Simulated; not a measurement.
# AsLi3, ωPBEh: a self-consistent calculation at fixed positions

Program: an electronic-structure code (development build), plane waves with its own PAW datasets. The cell is a known structure type with other elements put in, at an estimated volume. It was generated, and needn't be a real material.

## Input

Lengths are in Å, energies in eV and positions fractional. Keys for the starting density, mixing and convergence are left out.

```yaml
crystal:
  lattice:
    - [2.027644, 3.511977, 0.0]
    - [-2.027644, 3.511977, 0.0]
    - [0.0, 0.0, 4.292919]
  atoms:
    - { symbol: As, position: [0.0, 0.0, 0.0] }
    - { symbol: Li, position: [0.0, 0.0, 0.5] }
    - { symbol: Li, position: [0.33333, 0.33334, 0.0] }
    - { symbol: Li, position: [0.66667, 0.66666, 0.0] }
kpoints:
  mp_grid: { grid: [3, 3, 3], shift: [0, 0, 0] }
magnetization:
  spin_polarized: false
scf:
  occupations: { method: fermi_dirac }
hamiltonian:
  pseudopotentials: { kind: paw }
  xc: wpbeh
basis:
  ecutwfc: 420
```

## Result

The hybrid ran on the mesh above. Its free energy and density were then corrected to a 5×5×4 mesh, by adding the change that a PBE run showed between the two meshes.

- Free energy: -5473.2295 eV per cell, -1368.3074 eV per atom (its zero depends on the PAW datasets)
- Valence electrons: 24
- k-points at the start of the run: 6
- Spin: not polarised

Electrons near each atom are the smooth valence density's integral over a sphere (radii in Å: As 1.40, Li 1.40). The spheres may overlap, only waves up to 11 Å⁻¹ are summed, and the values aren't ionic charges.

| Atom | Electrons |
|---|---|
| As 1 | 14.54 |
| Li 2 | 3.29 |
| Li 3 | 3.30 |
| Li 4 | 3.30 |

Long-wave Fourier components of the smooth valence density, as its integral over the cell times exp(-iG·r), in electrons:

| h k l | d, Å | Re | Im |
|---|---|---|---|
| 0 0 1 | 4.293 | 14.7 | 0.00 |
| 1 1 0 | 3.512 | 11.3 | 0.00 |
| 0 1 0 | 3.512 | 11.3 | 0.00 |
| 1 0 0 | 3.512 | 11.3 | 0.00 |
| 0 1 1 | 2.718 | 5.89 | 0.00 |
| 0 1 -1 | 2.718 | 5.89 | 0.00 |
| 1 0 1 | 2.718 | 5.89 | 0.00 |
| 1 0 -1 | 2.718 | 5.89 | 0.00 |
| 1 1 1 | 2.718 | 5.89 | 0.00 |
| 1 1 -1 | 2.718 | 5.89 | 0.00 |
| 0 0 2 | 2.147 | 12.3 | 0.00 |
| 1 2 0 | 2.028 | 11.6 | 0.00 |
| 2 1 0 | 2.028 | 11.6 | 0.00 |
| 1 -1 0 | 2.028 | 11.6 | 0.00 |

This state isn't known to be the ground state.
